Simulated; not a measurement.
# Ag2Li2K2, r2SCAN: a self-consistent calculation at fixed positions

Program: an electronic-structure code (development build), plane waves with its own PAW datasets. The cell is a known structure type with other elements put in, at an estimated volume. It was generated, and needn't be a real material.

## Input

Lengths are in Å, energies in eV and positions fractional. Keys for the starting density, mixing and convergence are left out.

```yaml
crystal:
  lattice:
    - [4.260537, 0.0, 0.0]
    - [0.0, 4.260537, 0.0]
    - [0.0, 0.0, 7.154308]
  atoms:
    - { symbol: Ag, position: [0.0, 0.0, 0.0] }
    - { symbol: Ag, position: [0.5, 0.5, 0.0] }
    - { symbol: Li, position: [0.0, 0.5, 0.2158] }
    - { symbol: Li, position: [0.5, 0.0, 0.7842] }
    - { symbol: K, position: [0.0, 0.5, 0.6579] }
    - { symbol: K, position: [0.5, 0.0, 0.3421] }
kpoints:
  mp_grid: { grid: [4, 4, 3], shift: [0.0, 0.0, 0.0] }
magnetization:
  spin_polarized: false
scf:
  occupations: { method: tetrahedron }
  lower_state_search: "off"
hamiltonian:
  pseudopotentials: { kind: paw }
  xc: r2scan
basis:
  ecutwfc: 500
```

## Result

- Free energy: -18701.2728 eV per cell, -3116.8788 eV per atom (its zero depends on the PAW datasets)
- Valence electrons: 62
- k-points at the start of the run: 12
- Spin: not polarised

Electrons near each atom are the smooth valence density's integral over a sphere (radii in Å: Ag 1.40, Li 1.40, K 1.40). The spheres may overlap, only waves up to 11 Å⁻¹ are summed, and the values aren't ionic charges.

| Atom | Electrons |
|---|---|
| Ag 1 | 18.14 |
| Ag 2 | 18.14 |
| Li 3 | 2.80 |
| Li 4 | 2.80 |
| K 5 | 7.93 |
| K 6 | 7.93 |

Long-wave Fourier components of the smooth valence density, as its integral over the cell times exp(-iG·r), in electrons:

| h k l | d, Å | Re | Im |
|---|---|---|---|
| 0 0 1 | 7.154 | 27.9 | 0.00 |
| 0 1 1 | 3.661 | 0.00 | -5.86 |
| 0 1 -1 | 3.661 | 0.00 | 5.86 |
| 1 0 1 | 3.661 | 0.00 | 5.86 |
| 1 0 -1 | 3.661 | 0.00 | -5.86 |
| 0 0 2 | 3.577 | 20.0 | 0.00 |
| 1 1 0 | 3.013 | 11.7 | 0.00 |
| 1 -1 0 | 3.013 | 11.7 | 0.00 |
| 1 1 1 | 2.776 | 28.1 | 0.00 |
| 1 1 -1 | 2.776 | 28.1 | 0.00 |
| 1 -1 1 | 2.776 | 28.1 | 0.00 |
| 1 -1 -1 | 2.776 | 28.1 | 0.00 |
| 0 1 2 | 2.740 | 0.00 | 9.99 |
| 0 1 -2 | 2.740 | 0.00 | -9.99 |

This state isn't known to be the ground state.
